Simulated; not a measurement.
# Ge2Zn2P4, a composed functional: a self-consistent calculation at fixed positions

Program: an electronic-structure code (development build), plane waves with its own PAW datasets. The cell is strained, with displaced atoms. It was generated, and needn't be a real material.

## Input

Lengths are in Å, energies in eV and positions fractional. Keys for the starting density, mixing and convergence are left out.

```yaml
crystal:
  lattice:
    - [0.130049, 5.462875, -0.160798]
    - [5.52273, 0.130049, -0.045046]
    - [2.870775, 2.954904, -5.508973]
  atoms:
    - { symbol: Ge, position: [0.509623, 0.535031, 0.00918] }
    - { symbol: Ge, position: [0.249737, 0.733176, 0.502119] }
    - { symbol: Zn, position: [0.989763, 0.001502, 0.994885] }
    - { symbol: Zn, position: [0.781849, 0.286054, 0.48208] }
    - { symbol: P, position: [0.415467, 0.382469, 0.724853] }
    - { symbol: P, position: [0.575145, 0.126369, 0.26025] }
    - { symbol: P, position: [0.854726, 0.854354, 0.782358] }
    - { symbol: P, position: [0.129788, 0.614087, 0.251341] }
kpoints:
  mp_grid: { grid: [4, 4, 4], shift: [0.5, 0.0, 0.0] }
magnetization:
  spin_polarized: false
scf:
  occupations: { method: fermi_dirac }
  lower_state_search: "off"
hamiltonian:
  pseudopotentials: { kind: paw }
  xc: { exchange: { rpw86: 0.67, pbe: 0.33 }, correlation: vwn5 }
basis:
  ecutwfc: 420
```

## Result

- Free energy: -18569.1846 eV per cell, -2321.1481 eV per atom (its zero depends on the PAW datasets)
- Energy extrapolated to zero smearing: -18569.1842 eV per cell
- Valence electrons: 72
- k-points at the start of the run: 32
- Spin: not polarised

Electrons near each atom are the smooth valence density's integral over a sphere (radii in Å: Ge 1.40, Zn 1.40, P 1.39). The spheres may overlap, only waves up to 11 Å⁻¹ are summed, and the values aren't ionic charges.

| Atom | Electrons |
|---|---|
| Ge 1 | 13.52 |
| Ge 2 | 13.17 |
| Zn 3 | 11.40 |
| Zn 4 | 11.72 |
| P 5 | 4.68 |
| P 6 | 4.68 |
| P 7 | 4.91 |
| P 8 | 4.98 |

Long-wave Fourier components of the smooth valence density, as its integral over the cell times exp(-iG·r), in electrons:

| h k l | d, Å | Re | Im |
|---|---|---|---|
| 0 0 1 | 5.399 | -0.04 | -1.49 |
| 1 0 1 | 4.984 | -3.08 | 4.54 |
| 0 1 1 | 4.942 | 1.27 | 2.69 |
| 0 1 0 | 4.885 | -5.41 | 4.40 |
| 1 0 0 | 4.756 | -1.03 | -0.33 |
| 1 1 1 | 3.972 | -0.14 | 0.12 |
| 1 -1 0 | 3.791 | 0.02 | 2.14 |
| 1 1 2 | 3.283 | 37.1 | -12.6 |
| 1 -1 1 | 3.148 | 37.2 | 10.1 |
| 1 1 0 | 3.122 | 35.2 | 3.13 |
| 1 0 2 | 3.087 | -1.72 | 2.50 |
| 1 -1 -1 | 3.058 | 36.6 | -6.62 |
| 0 1 2 | 3.034 | -1.92 | 5.71 |
| 0 1 -1 | 2.995 | 3.63 | 0.35 |

This state isn't known to be the ground state.
